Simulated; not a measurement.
# In, r2SCAN: a self-consistent calculation at fixed positions

Program: an electronic-structure code (development build), plane waves with its own PAW datasets. The cell matches entry 2100456 of the Crystallography Open Database, at 1.048 times its volume per atom.

## Input

Lengths are in Å, energies in eV and positions fractional. Keys for the starting density, mixing and convergence are left out.

```yaml
crystal:
  lattice:
    - [-1.65100399, 1.65100399, 2.51255856]
    - [1.65100399, -1.65100399, 2.51255856]
    - [1.65100399, 1.65100399, -2.51255856]
  atoms:
    - { symbol: In, position: [0.0, 0.0, 0.0] }
kpoints:
  mp_grid: { grid: [6, 6, 8], shift: [0.5, 0.5, 0.5] }
magnetization:
  spin_polarized: false
scf:
  occupations: { method: fermi_dirac, width: 0.0425 }
  lower_state_search: "off"
hamiltonian:
  pseudopotentials: { kind: paw }
  xc: r2scan
basis:
  ecutwfc: 500
```

## Result

- Free energy: -5611.7917 eV per cell, -5611.7917 eV per atom (its zero depends on the PAW datasets)
- Energy extrapolated to zero smearing: -5611.7896 eV per cell
- Valence electrons: 13
- k-points at the start of the run: 84
- Spin: not polarised

Electrons near each atom are the smooth valence density's integral over a sphere (radii in Å: In 1.40). The spheres may overlap, only waves up to 11 Å⁻¹ are summed, and the values aren't ionic charges.

| Atom | Electrons |
|---|---|
| In 1 | 11.35 |

Long-wave Fourier components of the smooth valence density, as its integral over the cell times exp(-iG·r), in electrons:

| h k l | d, Å | Re | Im |
|---|---|---|---|
| 0 1 0 | 2.760 | 6.97 | 0.00 |
| 0 1 -1 | 2.760 | 6.97 | 0.00 |
| 1 0 0 | 2.760 | 6.97 | 0.00 |
| 1 0 -1 | 2.760 | 6.97 | 0.00 |
| 1 1 -1 | 2.513 | 6.34 | 0.00 |
| 0 0 1 | 2.335 | 5.80 | 0.00 |
| 1 -1 0 | 2.335 | 5.79 | 0.00 |
| 0 2 -1 | 1.710 | 3.71 | 0.00 |
| 1 1 0 | 1.710 | 3.72 | 0.00 |
| 1 1 -2 | 1.710 | 3.72 | 0.00 |
| 2 0 -1 | 1.710 | 3.71 | 0.00 |
| 1 -1 1 | 1.651 | 3.49 | 0.00 |
| 1 -1 -1 | 1.651 | 3.49 | 0.00 |
| 1 2 -2 | 1.494 | 2.82 | 0.00 |

This state isn't known to be the ground state.
